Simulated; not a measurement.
# Zn3Br6, a composed functional: a self-consistent calculation at fixed positions

Program: an electronic-structure code (development build), plane waves with its own PAW datasets. The cell is a slab in vacuum. It was generated, and needn't be a real material.

## Input

Lengths are in Å, energies in eV and positions fractional. Keys for the starting density, mixing and convergence are left out.

```yaml
crystal:
  lattice:
    - [4.068563, 0.0, 0.0]
    - [-1.906925, -3.392607, 0.0]
    - [0.0, 0.0, 34.66027457]
  atoms:
    - { symbol: Zn, position: [0.366833, 0.74319, 0.38882182] }
    - { symbol: Zn, position: [0.813025, 0.465121, 0.5749141] }
    - { symbol: Zn, position: [0.190288, 0.120979, 0.75476247] }
    - { symbol: Br, position: [0.031148, 0.019997, 0.33856343] }
    - { symbol: Br, position: [0.417365, 0.776452, 0.52639607] }
    - { symbol: Br, position: [0.807543, 0.431491, 0.70645537] }
    - { symbol: Br, position: [0.299258, 0.69203, 0.24523753] }
    - { symbol: Br, position: [0.656853, 0.45126, 0.43520589] }
    - { symbol: Br, position: [0.093544, 0.045909, 0.62025061] }
kpoints:
  mp_grid: { grid: [5, 5, 1], shift: [0.0, 0.0, 0.0] }
magnetization:
  spin_polarized: false
scf:
  occupations: { method: fermi_dirac, width: 0.0391 }
  lower_state_search: "off"
hamiltonian:
  pseudopotentials: { kind: paw }
  xc: { exchange: { rpw86: 0.82, rpbe: 0.18 }, correlation: lyp }
efield:
  axis: 3
  dipole_correction: true
  amplitude: 0.238
basis:
  ecutwfc: 420
```

## Result

- Free energy: -26912.8379 eV per cell, -2990.3153 eV per atom (its zero depends on the PAW datasets)
- Energy extrapolated to zero smearing: -26912.8125 eV per cell
- Valence electrons: 78
- k-points at the start of the run: 13
- Spin: not polarised

Electrons near each atom are the smooth valence density's integral over a sphere (radii in Å: Zn 1.40, Br 1.40). The spheres may overlap, only waves up to 11 Å⁻¹ are summed, and the values aren't ionic charges.

| Atom | Electrons |
|---|---|
| Zn 1 | 10.78 |
| Zn 2 | 10.82 |
| Zn 3 | 10.76 |
| Br 4 | 5.93 |
| Br 5 | 5.96 |
| Br 6 | 5.94 |
| Br 7 | 5.67 |
| Br 8 | 6.01 |
| Br 9 | 6.02 |

Long-wave Fourier components of the smooth valence density, as its integral over the cell times exp(-iG·r), in electrons:

| h k l | d, Å | Re | Im |
|---|---|---|---|
| 0 0 1 | 34.660 | -43.1 | 6.64 |
| 0 0 2 | 17.330 | -6.91 | 0.83 |
| 0 0 3 | 11.553 | 9.90 | -6.68 |
| 0 0 4 | 8.665 | 0.81 | -5.17 |
| 0 0 5 | 6.932 | 15.9 | 18.8 |
| 0 0 6 | 5.777 | -27.4 | -13.8 |
| 0 0 7 | 4.952 | 6.48 | 0.25 |
| 0 0 8 | 4.332 | 10.6 | 2.45 |
| 0 0 9 | 3.851 | -0.57 | 0.69 |
| 1 0 0 | 3.547 | 2.40 | -8.33 |
| 1 0 1 | 3.528 | -1.95 | 7.76 |
| 1 0 -1 | 3.528 | 6.22 | -13.2 |
| 1 0 2 | 3.475 | 3.16 | 3.67 |
| 1 0 -2 | 3.475 | -19.2 | 22.4 |

This state isn't known to be the ground state.
